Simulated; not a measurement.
# O4Cu2Sr2, PBE +U: a self-consistent calculation at fixed positions

Program: an electronic-structure code (development build), plane waves with its own PAW datasets. The cell matches entry 1525982 of the Crystallography Open Database, at 1.040 times its volume per atom.

## Input

Lengths are in Å, energies in eV and positions fractional. Keys for the starting density, mixing and convergence are left out.

```yaml
crystal:
  lattice:
    - [1.80978401, 8.26815939, 0.0]
    - [1.80978401, -8.26815939, 0.0]
    - [0.0, 0.0, -3.93572291]
  atoms:
    - { symbol: O, position: [0.942, 0.058, 0.75] }
    - { symbol: O, position: [0.058, 0.942, 0.25] }
    - { symbol: O, position: [0.181, 0.819, 0.75] }
    - { symbol: O, position: [0.819, 0.181, 0.25] }
    - { symbol: Cu, position: [0.062, 0.938, 0.75], spin: 1.0 }
    - { symbol: Cu, position: [0.938, 0.062, 0.25], spin: 1.0 }
    - { symbol: Sr, position: [0.32, 0.68, 0.75] }
    - { symbol: Sr, position: [0.68, 0.32, 0.25] }
kpoints:
  mp_grid: { grid: [5, 5, 5], shift: [0.5, 0.5, 0.5] }
magnetization:
  spin_polarized: true
scf:
  occupations: { method: fermi_dirac }
hamiltonian:
  pseudopotentials: { kind: paw }
  xc: pbe
  hubbard:
    projectors: all-electron-ortho-atomic
    sites: [{ species: Cu, l: d, u_eff: 5.48 }]
basis:
  ecutwfc: 420
```

## Result

- Free energy: -22609.6121 eV per cell, -2826.2015 eV per atom (its zero depends on the PAW datasets)
- Energy extrapolated to zero smearing: -22609.5903 eV per cell
- Valence electrons: 82
- k-points at the start of the run: 27
- Spin: collinear
- Total spin moment of the cell: about 0.4 μB

Electrons near each atom are the smooth valence density's integral over a sphere (radii in Å: O 0.95, Cu 1.40, Sr 1.40). The spheres may overlap, only waves up to 11 Å⁻¹ are summed, and the values aren't ionic charges. The spin moments are the program's own, from other spheres that don't overlap.

| Atom | Electrons | Spin moment, μB |
|---|---|---|
| O 1 | 5.61 | 0.04 |
| O 2 | 5.61 | 0.04 |
| O 3 | 5.64 | 0.01 |
| O 4 | 5.64 | 0.01 |
| Cu 5 | 19.00 | 0.13 |
| Cu 6 | 19.00 | 0.13 |
| Sr 7 | 8.17 | 0.00 |
| Sr 8 | 8.17 | 0.00 |

Long-wave Fourier components of the smooth valence density, as its integral over the cell times exp(-iG·r), in electrons:

| h k l | d, Å | Re | Im |
|---|---|---|---|
| 1 -1 0 | 8.268 | 15.9 | 0.00 |
| 2 -2 0 | 4.134 | -2.50 | 0.00 |
| 1 -1 1 | 3.554 | 14.2 | 0.00 |
| 1 -1 -1 | 3.554 | -14.2 | 0.00 |
| 0 1 0 | 3.536 | 37.2 | 0.00 |
| 1 0 0 | 3.536 | 37.2 | 0.00 |
| 1 -2 0 | 3.026 | 15.8 | 0.00 |
| 2 -1 0 | 3.026 | 15.8 | 0.00 |
| 2 -2 1 | 2.850 | 19.6 | 0.00 |
| 2 -2 -1 | 2.850 | -19.6 | 0.00 |
| 3 -3 0 | 2.756 | -9.54 | 0.00 |
| 0 1 1 | 2.630 | -22.1 | 0.00 |
| 0 1 -1 | 2.630 | 22.1 | 0.00 |
| 1 0 1 | 2.630 | 22.1 | 0.00 |

This state isn't known to be the ground state.
